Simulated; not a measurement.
# F6TbBi2Li, PBE: a self-consistent calculation at fixed positions

Program: an electronic-structure code (development build), plane waves with its own PAW datasets. The cell is a known structure type with other elements put in, at an estimated volume. It was generated, and needn't be a real material.

## Input

Lengths are in Å, energies in eV and positions fractional. Keys for the starting density, mixing and convergence are left out.

```yaml
crystal:
  lattice:
    - [0.0, 4.20051081, 4.20051081]
    - [4.20051081, 0.0, 4.20051081]
    - [4.20051081, 4.20051081, 0.0]
  atoms:
    - { symbol: F, position: [0.75, 0.25, 0.25] }
    - { symbol: F, position: [0.25, 0.75, 0.25] }
    - { symbol: F, position: [0.25, 0.75, 0.75] }
    - { symbol: F, position: [0.75, 0.25, 0.75] }
    - { symbol: F, position: [0.25, 0.25, 0.75] }
    - { symbol: F, position: [0.75, 0.75, 0.25] }
    - { symbol: Tb, position: [0.0, 0.0, 0.0], spin: -1.96 }
    - { symbol: Bi, position: [0.25, 0.25, 0.25] }
    - { symbol: Bi, position: [0.75, 0.75, 0.75] }
    - { symbol: Li, position: [0.5, 0.5, 0.5] }
kpoints:
  mp_grid: { grid: [4, 4, 4], shift: [0.0, 0.0, 0.0] }
magnetization:
  spin_polarized: true
scf:
  occupations: { method: fermi_dirac }
hamiltonian:
  pseudopotentials: { kind: paw }
  xc: pbe
basis:
  ecutwfc: 420
```

## Result

- Free energy: -39797.2413 eV per cell, -3979.7241 eV per atom (its zero depends on the PAW datasets)
- Valence electrons: 94
- Spin: collinear
- Total spin moment of the cell: about -6.0 μB

Electrons near each atom are the smooth valence density's integral over a sphere (radii in Å: F 0.96, Tb 1.40, Bi 1.40, Li 1.40). The spheres may overlap, only waves up to 11 Å⁻¹ are summed, and the values aren't ionic charges. The spin moments are the program's own, from other spheres that don't overlap.

| Atom | Electrons | Spin moment, μB |
|---|---|---|
| F 1 | 6.71 | -0.01 |
| F 2 | 6.71 | -0.01 |
| F 3 | 6.71 | -0.01 |
| F 4 | 6.71 | -0.01 |
| F 5 | 6.71 | -0.01 |
| F 6 | 6.71 | -0.01 |
| Tb 7 | 17.28 | -5.83 |
| Bi 8 | 12.57 | 0.02 |
| Bi 9 | 12.57 | 0.02 |
| Li 10 | 3.08 | 0.00 |

Long-wave Fourier components of the smooth valence density, as its integral over the cell times exp(-iG·r), in electrons:

| h k l | d, Å | Re | Im |
|---|---|---|---|
| 0 0 1 | 4.850 | 12.7 | 0.00 |
| 0 1 0 | 4.850 | 12.7 | 0.00 |
| 1 0 0 | 4.850 | 12.7 | 0.00 |
| 1 1 1 | 4.850 | 12.7 | 0.00 |
| 0 1 1 | 4.200 | 8.06 | 0.00 |
| 1 0 1 | 4.200 | 8.06 | 0.00 |
| 1 1 0 | 4.200 | 8.06 | 0.00 |
| 1 2 1 | 2.970 | 17.9 | 0.00 |
| 2 1 1 | 2.970 | 17.9 | 0.00 |
| 0 1 -1 | 2.970 | 17.9 | 0.00 |
| 1 0 -1 | 2.970 | 17.9 | 0.00 |
| 1 1 2 | 2.970 | 17.9 | 0.00 |
| 1 -1 0 | 2.970 | 17.9 | 0.00 |
| 0 1 2 | 2.533 | 8.31 | 0.00 |

This state isn't known to be the ground state. An open f shell has many self-consistent states, and a run often ends in a higher one.
